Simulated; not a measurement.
# Cu2ZnSnS4, r2SCAN: a self-consistent calculation at fixed positions

Program: an electronic-structure code (development build), plane waves with its own PAW datasets. The cell is strained, with displaced atoms. It was generated, and needn't be a real material.

## Input

Lengths are in Å, energies in eV and positions fractional. Keys for the starting density, mixing and convergence are left out.

```yaml
crystal:
  lattice:
    - [-0.01449, 5.261364, 0.029545]
    - [5.349976, -0.01449, -0.014713]
    - [2.68243, 2.593943, -5.387911]
  atoms:
    - { symbol: Cu, position: [0.03444, 0.01321, 0.980602] }
    - { symbol: Cu, position: [0.765602, 0.234211, 0.479848] }
    - { symbol: Zn, position: [0.26628, 0.732113, 0.487914] }
    - { symbol: Sn, position: [0.524285, 0.473188, 0.024179] }
    - { symbol: S, position: [0.367647, 0.913579, 0.756469] }
    - { symbol: S, position: [0.088812, 0.117728, 0.267634] }
    - { symbol: S, position: [0.89322, 0.352073, 0.7752] }
    - { symbol: S, position: [0.665304, 0.63088, 0.229886] }
kpoints:
  mp_grid: { grid: [4, 4, 4], shift: [0.5, 0.5, 0.0] }
magnetization:
  spin_polarized: false
scf:
  occupations: { method: fermi_dirac }
  lower_state_search: "off"
hamiltonian:
  pseudopotentials: { kind: paw }
  xc: r2scan
basis:
  ecutwfc: 500
```

## Result

- Free energy: -26253.0733 eV per cell, -3281.6342 eV per atom (its zero depends on the PAW datasets)
- Energy extrapolated to zero smearing: -26253.0729 eV per cell
- Valence electrons: 88
- k-points at the start of the run: 32
- Spin: not polarised

Electrons near each atom are the smooth valence density's integral over a sphere (radii in Å: Cu 1.40, Zn 1.40, Sn 1.40, S 1.32). The spheres may overlap, only waves up to 11 Å⁻¹ are summed, and the values aren't ionic charges.

| Atom | Electrons |
|---|---|
| Cu 1 | 19.30 |
| Cu 2 | 19.03 |
| Zn 3 | 11.29 |
| Sn 4 | 12.53 |
| S 5 | 5.58 |
| S 6 | 5.68 |
| S 7 | 5.64 |
| S 8 | 5.64 |

Long-wave Fourier components of the smooth valence density, as its integral over the cell times exp(-iG·r), in electrons:

| h k l | d, Å | Re | Im |
|---|---|---|---|
| 0 0 1 | 5.395 | 1.80 | -2.51 |
| 0 1 1 | 4.803 | 4.61 | 8.22 |
| 0 1 0 | 4.783 | 8.16 | -10.9 |
| 1 0 0 | 4.750 | 8.44 | 5.65 |
| 1 0 1 | 4.708 | 8.97 | -5.18 |
| 1 -1 0 | 3.761 | 0.12 | -0.23 |
| 1 1 1 | 3.741 | -0.13 | -8.21 |
| 1 -1 -1 | 3.103 | 44.2 | -1.51 |
| 1 1 0 | 3.080 | 45.2 | -15.0 |
| 1 -1 1 | 3.069 | 44.7 | -16.8 |
| 1 1 2 | 3.068 | 46.7 | 12.7 |
| 0 1 2 | 2.992 | 9.88 | -1.08 |
| 1 0 -1 | 2.985 | 2.64 | -9.58 |
| 0 1 -1 | 2.977 | 5.87 | 0.28 |

This state isn't known to be the ground state.
